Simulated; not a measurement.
# Rh2As4, a composed functional: a self-consistent calculation at fixed positions

Program: an electronic-structure code (development build), plane waves with its own PAW datasets. The cell is a known structure type with other elements put in, at an estimated volume. It was generated, and needn't be a real material.

## Input

Lengths are in Å, energies in eV and positions fractional. Keys for the starting density, mixing and convergence are left out.

```yaml
crystal:
  lattice:
    - [3.372742, 2.974858, 0.0]
    - [3.372742, -2.974858, 0.0]
    - [-2.943737, 0.0, -5.190621]
  atoms:
    - { symbol: Rh, position: [0.0, 0.0, 0.0] }
    - { symbol: Rh, position: [0.5, 0.5, 0.5] }
    - { symbol: As, position: [0.3139, 0.5837, 0.8363] }
    - { symbol: As, position: [0.9163, 0.1861, 0.6637] }
    - { symbol: As, position: [0.6861, 0.4163, 0.1637] }
    - { symbol: As, position: [0.0837, 0.8139, 0.3363] }
kpoints:
  mp_grid: { grid: [4, 4, 4], shift: [0.0, 0.0, 0.0] }
magnetization:
  spin_polarized: false
scf:
  occupations: { method: cold, width: 0.0903 }
  lower_state_search: "off"
hamiltonian:
  pseudopotentials: { kind: paw }
  xc:
    exchange: { pbe: { weight: 1.0, kappa: 0.742, mu: 0.2319 } }
    correlation: pbe
basis:
  ecutwfc: 420
```

## Result

- Free energy: -32265.9220 eV per cell, -5377.6537 eV per atom (its zero depends on the PAW datasets)
- Energy extrapolated to zero smearing: -32265.9208 eV per cell
- Valence electrons: 94
- k-points at the start of the run: 24
- Spin: not polarised

Electrons near each atom are the smooth valence density's integral over a sphere (radii in Å: Rh 1.40, As 1.40). The spheres may overlap, only waves up to 11 Å⁻¹ are summed, and the values aren't ionic charges.

| Atom | Electrons |
|---|---|
| Rh 1 | 16.60 |
| Rh 2 | 16.60 |
| As 3 | 14.54 |
| As 4 | 14.54 |
| As 5 | 14.54 |
| As 6 | 14.54 |

Long-wave Fourier components of the smooth valence density, as the integral over the cell of the density times exp(-iG·r), in electrons:

| h k l | d, Å | Re | Im |
|---|---|---|---|
| 0 1 0 | 4.178 | -11.3 | 0.00 |
| 1 0 0 | 4.178 | 11.3 | 0.00 |
| 1 0 -1 | 4.016 | 2.39 | 0.00 |
| 0 1 -1 | 4.016 | 2.39 | 0.00 |
| 1 -1 0 | 2.975 | 16.3 | 0.00 |
| 1 1 0 | 2.934 | 52.7 | 0.00 |
| 0 1 1 | 2.808 | 14.8 | 0.00 |
| 1 0 1 | 2.808 | 14.8 | 0.00 |
| 1 1 -2 | 2.721 | 25.5 | 0.00 |
| 1 0 -2 | 2.663 | -27.3 | 0.00 |
| 0 1 -2 | 2.663 | 27.3 | 0.00 |
| 0 0 2 | 2.595 | 1.79 | 0.00 |
| 1 -1 1 | 2.581 | -30.6 | 0.00 |
| 1 -1 -1 | 2.581 | 30.6 | 0.00 |

This state isn't known to be the ground state.
